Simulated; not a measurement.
# Se6Cl2Ag2Bi3Tl, PBE: a self-consistent calculation at fixed positions

Program: an electronic-structure code (development build), plane waves with its own PAW datasets. The cell is a crystal's, with a point defect. It was generated, and needn't be a real material.

## Input

Lengths are in Å, energies in eV and positions fractional. Keys for the starting density, mixing and convergence are left out.

```yaml
crystal:
  lattice:
    - [8.0313, -0.019563, 0.013562]
    - [-0.010076, 4.129476, 0.001769]
    - [-2.727144, 0.011339, 10.899638]
  atoms:
    - { symbol: Se, position: [0.065594, 0.220163, 0.168243] }
    - { symbol: Se, position: [0.958929, 0.73936, 0.863064] }
    - { symbol: Se, position: [0.183662, 0.243854, 0.654138] }
    - { symbol: Se, position: [0.799815, 0.779256, 0.344789] }
    - { symbol: Cl, position: [0.634365, 0.212911, 0.925792] }
    - { symbol: Cl, position: [0.404254, 0.714301, 0.090988] }
    - { symbol: Ag, position: [0.074072, 0.237474, 0.431265] }
    - { symbol: Ag, position: [0.938728, 0.72367, 0.576584] }
    - { symbol: Se, position: [0.669288, 0.251237, 0.545262] }
    - { symbol: Se, position: [0.315994, 0.708975, 0.378971] }
    - { symbol: Bi, position: [0.533027, 0.259554, 0.340059] }
    - { symbol: Bi, position: [0.46931, 0.728376, 0.676016] }
    - { symbol: Bi, position: [0.200588, 0.194412, 0.935248] }
    - { symbol: Tl, position: [0.811053, 0.732436, 0.074687] }
kpoints:
  mp_grid: { grid: [3, 4, 2], shift: [0.0, 0.0, 0.5] }
magnetization:
  spin_polarized: false
scf:
  occupations: { method: fermi_dirac }
  lower_state_search: "off"
hamiltonian:
  pseudopotentials: { kind: paw }
  xc: pbe
basis:
  ecutwfc: 420
```

## Result

- Free energy: -98790.4537 eV per cell, -7056.4610 eV per atom (its zero depends on the PAW datasets)
- Energy extrapolated to zero smearing: -98790.3859 eV per cell
- Valence electrons: 206
- k-points at the start of the run: 12
- Spin: not polarised

Electrons near each atom are the smooth valence density's integral over a sphere (radii in Å: Se 1.40, Cl 1.28, Ag 1.40, Bi 1.40, Tl 1.40). The spheres may overlap, only waves up to 11 Å⁻¹ are summed, and the values aren't ionic charges.

| Atom | Electrons |
|---|---|
| Se 1 | 14.81 |
| Se 2 | 14.94 |
| Se 3 | 15.00 |
| Se 4 | 14.96 |
| Cl 5 | 6.16 |
| Cl 6 | 6.18 |
| Ag 7 | 17.99 |
| Ag 8 | 17.96 |
| Se 9 | 15.18 |
| Se 10 | 14.92 |
| Bi 11 | 12.95 |
| Bi 12 | 12.54 |
| Bi 13 | 12.62 |
| Tl 14 | 11.15 |

Long-wave Fourier components of the smooth valence density, as its integral over the cell times exp(-iG·r), in electrons:

| h k l | d, Å | Re | Im |
|---|---|---|---|
| 0 0 1 | 10.904 | -37.1 | -7.27 |
| 1 0 0 | 7.794 | 30.8 | -4.09 |
| 1 0 -1 | 7.217 | -0.91 | -6.31 |
| 1 0 1 | 5.722 | 9.28 | 0.18 |
| 0 0 2 | 5.452 | 21.1 | 8.09 |
| 1 0 -2 | 5.080 | 9.23 | 12.3 |
| 0 1 0 | 4.129 | 0.24 | -1.34 |
| 1 0 2 | 4.034 | 12.8 | 6.59 |
| 2 0 -1 | 3.987 | -7.61 | -0.57 |
| 2 0 0 | 3.897 | 10.2 | -8.12 |
| 0 1 1 | 3.863 | 0.27 | 4.34 |
| 0 1 -1 | 3.861 | 11.2 | 7.27 |
| 1 -1 0 | 3.656 | 32.0 | -1.37 |
| 1 0 -3 | 3.648 | -19.5 | -21.2 |

This state isn't known to be the ground state.
